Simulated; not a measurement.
# Br6C2H2, a composed functional: a self-consistent calculation at fixed positions

Program: an electronic-structure code (development build), plane waves with its own PAW datasets. The cell is strained, with displaced atoms. It was generated, and needn't be a real material.

## Input

Lengths are in Å, energies in eV and positions fractional. Keys for the starting density, mixing and convergence are left out.

```yaml
crystal:
  lattice:
    - [3.176711, 5.510331, 0.013187]
    - [-3.188958, 5.517402, -2.2e-05]
    - [0.015219, 0.008758, 7.293224]
  atoms:
    - { symbol: Br, position: [0.679539, 0.942704, 0.002744] }
    - { symbol: Br, position: [0.048477, 0.645748, 0.502764] }
    - { symbol: Br, position: [0.363361, 0.698519, 0.011388] }
    - { symbol: Br, position: [0.305263, 0.063849, 0.502409] }
    - { symbol: Br, position: [0.948927, 0.374472, 0.996314] }
    - { symbol: Br, position: [0.632907, 0.31185, 0.500781] }
    - { symbol: C, position: [0.683683, 0.6622, 0.087873] }
    - { symbol: C, position: [0.338827, 0.33813, 0.589417] }
    - { symbol: H, position: [0.672639, 0.661402, 0.223798] }
    - { symbol: H, position: [0.339613, 0.330899, 0.739297] }
kpoints:
  mp_grid: { grid: [3, 3, 3], shift: [0.5, 0.5, 0.5] }
magnetization:
  spin_polarized: false
scf:
  occupations: { method: fermi_dirac }
  lower_state_search: "off"
hamiltonian:
  pseudopotentials: { kind: paw }
  xc: { exchange: b88, correlation: pbe }
basis:
  ecutwfc: 420
```

## Result

- Free energy: -17303.5004 eV per cell, -1730.3500 eV per atom (its zero depends on the PAW datasets)
- Energy extrapolated to zero smearing: -17303.5004 eV per cell
- Valence electrons: 52
- k-points at the start of the run: 14
- Spin: not polarised

Electrons near each atom are the smooth valence density's integral over a sphere (radii in Å: Br 1.40, C 1.06, H 0.66). The spheres may overlap, only waves up to 11 Å⁻¹ are summed, and the values aren't ionic charges.

| Atom | Electrons |
|---|---|
| Br 1 | 6.25 |
| Br 2 | 6.10 |
| Br 3 | 6.12 |
| Br 4 | 6.14 |
| Br 5 | 6.23 |
| Br 6 | 6.20 |
| C 7 | 4.20 |
| C 8 | 3.99 |
| H 9 | 1.01 |
| H 10 | 0.86 |

Long-wave Fourier components of the smooth valence density, as its integral over the cell times exp(-iG·r), in electrons:

| h k l | d, Å | Re | Im |
|---|---|---|---|
| 0 0 1 | 7.293 | 0.09 | -0.13 |
| 0 1 0 | 5.518 | -5.12 | 0.41 |
| 1 1 0 | 5.514 | -5.84 | 0.05 |
| 1 0 0 | 5.508 | -4.92 | 0.00 |
| 0 1 -1 | 4.406 | -4.39 | 9.56 |
| 1 0 1 | 4.405 | 3.73 | 9.13 |
| 1 1 1 | 4.403 | -4.95 | -9.78 |
| 0 1 1 | 4.396 | 4.11 | 9.50 |
| 1 1 -1 | 4.393 | 2.88 | -9.49 |
| 1 0 -1 | 4.385 | -3.91 | 8.81 |
| 0 0 2 | 3.647 | 23.3 | -6.13 |
| 1 2 0 | 3.186 | -2.46 | -0.06 |
| 1 -1 0 | 3.183 | -2.51 | -0.90 |
| 2 1 0 | 3.180 | -2.71 | -0.83 |

This state isn't known to be the ground state.
